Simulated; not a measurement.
# Ti2F6, r2SCAN: a self-consistent calculation at fixed positions

Program: an electronic-structure code (development build), plane waves with its own PAW datasets. The cell is a known structure type with other elements put in, at an estimated volume. It was generated, and needn't be a real material.

## Input

Lengths are in Å, energies in eV and positions fractional. Keys for the starting density, mixing and convergence are left out.

```yaml
crystal:
  lattice:
    - [3.88620948, 0.0, 0.0]
    - [0.0, 3.88620948, 0.0]
    - [0.0, 0.0, 7.77241897]
  symmetry: { detect: false, time_reversal: true }
  atoms:
    - { symbol: Ti, position: [0.0, 0.0, 0.0], spin: 1.0 }
    - { symbol: Ti, position: [0.0, 0.0, 0.5], spin: 1.0 }
    - { symbol: F, position: [0.5, 0.0, 0.0] }
    - { symbol: F, position: [0.5, 0.0, 0.5] }
    - { symbol: F, position: [0.0, 0.5, 0.0] }
    - { symbol: F, position: [0.0, 0.5, 0.5] }
    - { symbol: F, position: [0.0, 0.0, 0.25] }
    - { symbol: F, position: [0.0, 0.0, 0.75] }
kpoints:
  mp_grid: { grid: [5, 5, 3], shift: [0.0, 0.0, 0.0] }
magnetization:
  spin_polarized: true
scf:
  occupations: { method: fermi_dirac }
hamiltonian:
  pseudopotentials: { kind: paw }
  xc: r2scan
basis:
  ecutwfc: 500
```

## Result

- Free energy: -9879.0495 eV per cell, -1234.8812 eV per atom (its zero depends on the PAW datasets)
- Energy extrapolated to zero smearing: -9878.9899 eV per cell
- Valence electrons: 66
- k-points at the start of the run: 38
- Spin: collinear
- Total spin moment of the cell: about 2.0 μB

Electrons near each atom are the smooth valence density's integral over a sphere (radii in Å: Ti 1.40, F 0.96). The spheres may overlap, only waves up to 11 Å⁻¹ are summed, and the values aren't ionic charges. The spin moments are the program's own, from other spheres that don't overlap.

| Atom | Electrons | Spin moment, μB |
|---|---|---|
| Ti 1 | 11.71 | 0.72 |
| Ti 2 | 11.71 | 0.72 |
| F 3 | 6.80 | -0.01 |
| F 4 | 6.80 | -0.01 |
| F 5 | 6.80 | -0.01 |
| F 6 | 6.80 | -0.01 |
| F 7 | 6.80 | 0.00 |
| F 8 | 6.80 | 0.00 |

Long-wave Fourier components of the smooth valence density, as its integral over the cell times exp(-iG·r), in electrons:

| h k l | d, Å | Re | Im |
|---|---|---|---|
| 0 0 2 | 3.886 | 29.0 | 0.00 |
| 0 1 0 | 3.886 | 29.0 | 0.00 |
| 1 0 0 | 3.886 | 29.0 | 0.00 |
| 0 1 2 | 2.748 | 2.92 | 0.00 |
| 0 1 -2 | 2.748 | 2.92 | 0.00 |
| 1 0 2 | 2.748 | 2.92 | 0.00 |
| 1 0 -2 | 2.748 | 2.92 | 0.00 |
| 1 1 0 | 2.748 | 2.92 | 0.00 |
| 1 -1 0 | 2.748 | 2.92 | 0.00 |
| 1 1 1 | 2.591 | -0.06 | 0.00 |
| 1 1 -1 | 2.591 | -0.06 | 0.00 |
| 1 -1 1 | 2.591 | 0.06 | 0.00 |
| 1 -1 -1 | 2.591 | 0.06 | 0.00 |
| 1 1 2 | 2.244 | -15.8 | 0.00 |

This state isn't known to be the ground state.
